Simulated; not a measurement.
# K2P2Mn2, PBE: a self-consistent calculation at fixed positions

Program: an electronic-structure code (development build), plane waves with its own PAW datasets. The cell is disordered. It was generated, and needn't be a real material.

## Input

Lengths are in Å, energies in eV and positions fractional. Keys for the starting density, mixing and convergence are left out.

```yaml
crystal:
  lattice:
    - [5.544666, 0.228521, -0.61005]
    - [-0.497622, 4.885325, -0.600179]
    - [-0.813703, 0.242088, 5.342217]
  atoms:
    - { symbol: K, position: [0.604417, 0.745824, 0.646749] }
    - { symbol: K, position: [0.220599, 0.233728, 0.767618] }
    - { symbol: P, position: [0.100907, 0.744591, 0.971467] }
    - { symbol: P, position: [0.88198, 0.107488, 0.073547] }
    - { symbol: Mn, position: [0.565974, 0.221821, 0.308134] }
    - { symbol: Mn, position: [0.96529, 0.56412, 0.33083] }
kpoints:
  mp_grid: { grid: [4, 4, 4], shift: [0.0, 0.5, 0.5] }
magnetization:
  spin_polarized: false
scf:
  occupations: { method: fermi_dirac }
  lower_state_search: "off"
hamiltonian:
  pseudopotentials: { kind: paw }
  xc: pbe
basis:
  ecutwfc: 420
```

## Result

- Free energy: -12377.6107 eV per cell, -2062.9351 eV per atom (its zero depends on the PAW datasets)
- Energy extrapolated to zero smearing: -12377.3748 eV per cell
- Valence electrons: 58
- k-points at the start of the run: 32
- Spin: not polarised

Electrons near each atom are the smooth valence density's integral over a sphere (radii in Å: K 1.40, P 1.39, Mn 1.40). The spheres may overlap, only waves up to 11 Å⁻¹ are summed, and the values aren't ionic charges.

| Atom | Electrons |
|---|---|
| K 1 | 7.96 |
| K 2 | 7.98 |
| P 3 | 4.40 |
| P 4 | 4.39 |
| Mn 5 | 14.03 |
| Mn 6 | 14.12 |

Long-wave Fourier components of the smooth valence density, as its integral over the cell times exp(-iG·r), in electrons:

| h k l | d, Å | Re | Im |
|---|---|---|---|
| 1 0 0 | 5.386 | 2.13 | 5.88 |
| 0 0 1 | 5.215 | -7.71 | -11.9 |
| 0 1 0 | 4.928 | -6.55 | -6.35 |
| 1 0 -1 | 4.352 | -5.58 | -2.74 |
| 1 -1 0 | 3.757 | -7.60 | -10.7 |
| 0 1 -1 | 3.724 | 13.1 | -8.31 |
| 1 1 0 | 3.525 | -13.6 | 8.84 |
| 0 1 1 | 3.455 | -0.42 | 5.81 |
| 1 0 1 | 3.339 | 14.1 | -8.18 |
| 1 1 -1 | 3.280 | -7.77 | 1.09 |
| 1 -1 -1 | 3.245 | 20.4 | -17.1 |
| 1 -1 1 | 2.884 | -11.5 | 23.2 |
| 2 0 -1 | 2.694 | -9.88 | 19.9 |
| 2 0 0 | 2.693 | 12.6 | -9.17 |

This state isn't known to be the ground state.
